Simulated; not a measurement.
# Br2Ba2H2, revPBE0: a self-consistent calculation at fixed positions

Program: an electronic-structure code (development build), plane waves with its own PAW datasets. The cell is a known structure type with other elements put in, at an estimated volume. It was generated, and needn't be a real material.

## Input

Lengths are in Å, energies in eV and positions fractional. Keys for the starting density, mixing and convergence are left out.

```yaml
crystal:
  lattice:
    - [4.463925, 0.0, 0.0]
    - [0.0, 4.463925, 0.0]
    - [0.0, 0.0, 7.353183]
  atoms:
    - { symbol: Br, position: [0.25, 0.25, 0.6526] }
    - { symbol: Br, position: [0.75, 0.75, 0.3474] }
    - { symbol: Ba, position: [0.25, 0.25, 0.2091] }
    - { symbol: Ba, position: [0.75, 0.75, 0.7909] }
    - { symbol: H, position: [0.75, 0.25, 0.0] }
    - { symbol: H, position: [0.25, 0.75, 0.0] }
kpoints:
  mp_grid: { grid: [2, 2, 1], shift: [0, 0, 0] }
magnetization:
  spin_polarized: false
scf:
  occupations: { method: gaussian, width: 0.0151 }
hamiltonian:
  pseudopotentials: { kind: paw }
  xc: revpbe0
basis:
  ecutwfc: 420
```

## Result

The hybrid ran on the mesh above. Its free energy and density were then corrected to a 4×4×3 mesh, by adding the change that a revPBE run showed between the two meshes.

- Free energy: -17534.5907 eV per cell, -2922.4318 eV per atom (its zero depends on the PAW datasets)
- Valence electrons: 36
- k-points at the start of the run: 3
- Spin: not polarised

Electrons near each atom are the smooth valence density's integral over a sphere (radii in Å: Br 1.40, Ba 1.40, H 0.66). The spheres may overlap, only waves up to 11 Å⁻¹ are summed, and the values aren't ionic charges.

| Atom | Electrons |
|---|---|
| Br 1 | 6.17 |
| Br 2 | 6.17 |
| Ba 3 | 7.34 |
| Ba 4 | 7.34 |
| H 5 | 0.64 |
| H 6 | 0.64 |

Long-wave Fourier components of the smooth valence density, as its integral over the cell times exp(-iG·r), in electrons:

| h k l | d, Å | Re | Im |
|---|---|---|---|
| 0 0 1 | 7.353 | -0.82 | 0.00 |
| 0 1 1 | 3.816 | -2.73 | 0.00 |
| 0 1 -1 | 3.816 | 2.73 | 0.00 |
| 1 0 1 | 3.816 | -2.73 | 0.00 |
| 1 0 -1 | 3.816 | 2.73 | 0.00 |
| 0 0 2 | 3.677 | -8.89 | 0.00 |
| 1 1 0 | 3.156 | -12.1 | 0.00 |
| 1 -1 0 | 3.156 | 12.1 | 0.00 |
| 1 1 1 | 2.901 | 3.17 | 0.00 |
| 1 1 -1 | 2.901 | 3.17 | 0.00 |
| 1 -1 1 | 2.901 | -3.17 | 0.00 |
| 1 -1 -1 | 2.901 | -3.17 | 0.00 |
| 0 1 2 | 2.838 | -7.88 | 0.00 |
| 0 1 -2 | 2.838 | 7.88 | 0.00 |

This state isn't known to be the ground state.
